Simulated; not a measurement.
# AlTiCu2, r2SCAN: a self-consistent calculation at fixed positions

Program: an electronic-structure code (development build), plane waves with its own PAW datasets. The cell matches entry 1541231 of the Crystallography Open Database, at 1.013 times its volume per atom.

## Input

Lengths are in Å, energies in eV and positions fractional. Keys for the starting density, mixing and convergence are left out.

```yaml
crystal:
  lattice:
    - [0.0, 3.024879, 3.024879]
    - [3.024879, 0.0, 3.024879]
    - [3.024879, 3.024879, 0.0]
  atoms:
    - { symbol: Al, position: [0.0, 0.0, 0.0] }
    - { symbol: Ti, position: [0.5, 0.5, 0.5] }
    - { symbol: Cu, position: [0.25, 0.25, 0.25] }
    - { symbol: Cu, position: [0.75, 0.75, 0.75] }
kpoints:
  mp_grid: { grid: [5, 5, 5], shift: [0.0, 0.0, 0.0] }
magnetization:
  spin_polarized: true
  magnetic_field: -108.81
scf:
  occupations: { method: fermi_dirac }
hamiltonian:
  pseudopotentials: { kind: paw }
  xc: r2scan
basis:
  ecutwfc: 500
```

## Result

- Free energy: -16308.6134 eV per cell, -4077.1533 eV per atom (its zero depends on the PAW datasets)
- Energy extrapolated to zero smearing: -16308.5890 eV per cell
- Valence electrons: 53
- k-points at the start of the run: 10
- Spin: collinear
- Total spin moment of the cell: about 0.0 μB

Electrons near each atom are the smooth valence density's integral over a sphere (radii in Å: Al 1.40, Ti 1.40, Cu 1.40). The spheres may overlap, only waves up to 11 Å⁻¹ are summed, and the values aren't ionic charges. The spin moments are the program's own, from other spheres that don't overlap.

| Atom | Electrons | Spin moment, μB |
|---|---|---|
| Al 1 | 2.35 | 0.00 |
| Ti 2 | 10.98 | -0.01 |
| Cu 3 | 18.79 | 0.00 |
| Cu 4 | 18.79 | 0.00 |

Long-wave Fourier components of the smooth valence density, as its integral over the cell times exp(-iG·r), in electrons:

| h k l | d, Å | Re | Im |
|---|---|---|---|
| 0 0 1 | 3.493 | -7.23 | 0.00 |
| 0 1 0 | 3.493 | -7.23 | 0.00 |
| 1 0 0 | 3.493 | -7.23 | 0.00 |
| 1 1 1 | 3.493 | -7.23 | 0.00 |
| 0 1 1 | 3.025 | -21.5 | 0.00 |
| 1 0 1 | 3.025 | -21.5 | 0.00 |
| 1 1 0 | 3.025 | -21.5 | 0.00 |
| 1 2 1 | 2.139 | 28.9 | 0.00 |
| 2 1 1 | 2.139 | 28.9 | 0.00 |
| 0 1 -1 | 2.139 | 28.9 | 0.00 |
| 1 0 -1 | 2.139 | 28.9 | 0.00 |
| 1 1 2 | 2.139 | 28.9 | 0.00 |
| 1 -1 0 | 2.139 | 28.9 | 0.00 |
| 0 1 2 | 1.824 | -4.42 | 0.00 |

This state isn't known to be the ground state.
